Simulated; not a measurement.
# Ru3B2Th, PBE with spin-orbit coupling: a self-consistent calculation at fixed positions

Program: an electronic-structure code (development build), plane waves with its own PAW datasets. The cell is strained, with displaced atoms. It was generated, and needn't be a real material.

## Input

Lengths are in Å, energies in eV and positions fractional. Keys for the starting density, mixing and convergence are left out.

```yaml
crystal:
  lattice:
    - [5.61793, 0.017407, -0.101357]
    - [-2.79389, 4.527561, -0.028047]
    - [-0.056289, -0.050484, 3.108546]
  atoms:
    - { symbol: Ru, position: [0.513437, 0.989703, 0.534981] }
    - { symbol: Ru, position: [0.547548, 0.525096, 0.541618] }
    - { symbol: Ru, position: [0.968476, 0.52306, 0.529336] }
    - { symbol: B, position: [0.344418, 0.624603, 0.936327] }
    - { symbol: B, position: [0.649594, 0.300881, 0.04993] }
    - { symbol: Th, position: [0.043457, 0.098299, 0.052634] }
kpoints:
  mp_grid: { grid: [4, 4, 6], shift: [0.5, 0.0, 0.5] }
magnetization:
  noncollinear: true
  spin_orbit: true
scf:
  occupations: { method: fermi_dirac }
hamiltonian:
  pseudopotentials: { kind: paw_fr }
  xc: pbe
basis:
  ecutwfc: 420
```

## Result

- Free energy: -31260.2671 eV per cell, -5210.0445 eV per atom (its zero depends on the PAW datasets)
- Energy extrapolated to zero smearing: -31260.2080 eV per cell
- Valence electrons: 66
- k-points at the start of the run: 48
- Spin: spinor wavefunctions, with every site's spin moment under 0.01 μB

Electrons near each atom are the smooth valence density's integral over a sphere (radii in Å: Ru 1.40, B 1.15, Th 1.40). The spheres may overlap, only waves up to 11 Å⁻¹ are summed, and the values aren't ionic charges.

| Atom | Electrons |
|---|---|
| Ru 1 | 15.67 |
| Ru 2 | 15.87 |
| Ru 3 | 15.65 |
| B 4 | 3.26 |
| B 5 | 3.34 |
| Th 6 | 8.84 |

Long-wave Fourier components of the smooth valence density, as its integral over the cell times exp(-iG·r), in electrons:

| h k l | d, Å | Re | Im |
|---|---|---|---|
| 1 0 0 | 4.786 | -7.95 | 5.38 |
| 1 -1 0 | 4.762 | -6.88 | -1.31 |
| 0 1 0 | 4.534 | -8.79 | -0.08 |
| 0 0 1 | 3.106 | -22.5 | 5.42 |
| 2 -1 0 | 2.808 | -1.60 | -3.17 |
| 1 1 0 | 2.668 | -5.57 | -5.76 |
| 1 0 -1 | 2.665 | 10.1 | -2.13 |
| 1 -2 0 | 2.656 | -5.83 | 7.05 |
| 1 -1 -1 | 2.617 | 9.41 | 5.58 |
| 0 1 -1 | 2.603 | 10.9 | -1.98 |
| 1 -1 1 | 2.586 | 9.44 | 1.88 |
| 1 0 1 | 2.550 | 8.15 | -8.46 |
| 0 1 1 | 2.523 | 6.89 | -7.13 |
| 2 0 0 | 2.393 | 21.7 | -3.64 |

This state isn't known to be the ground state.
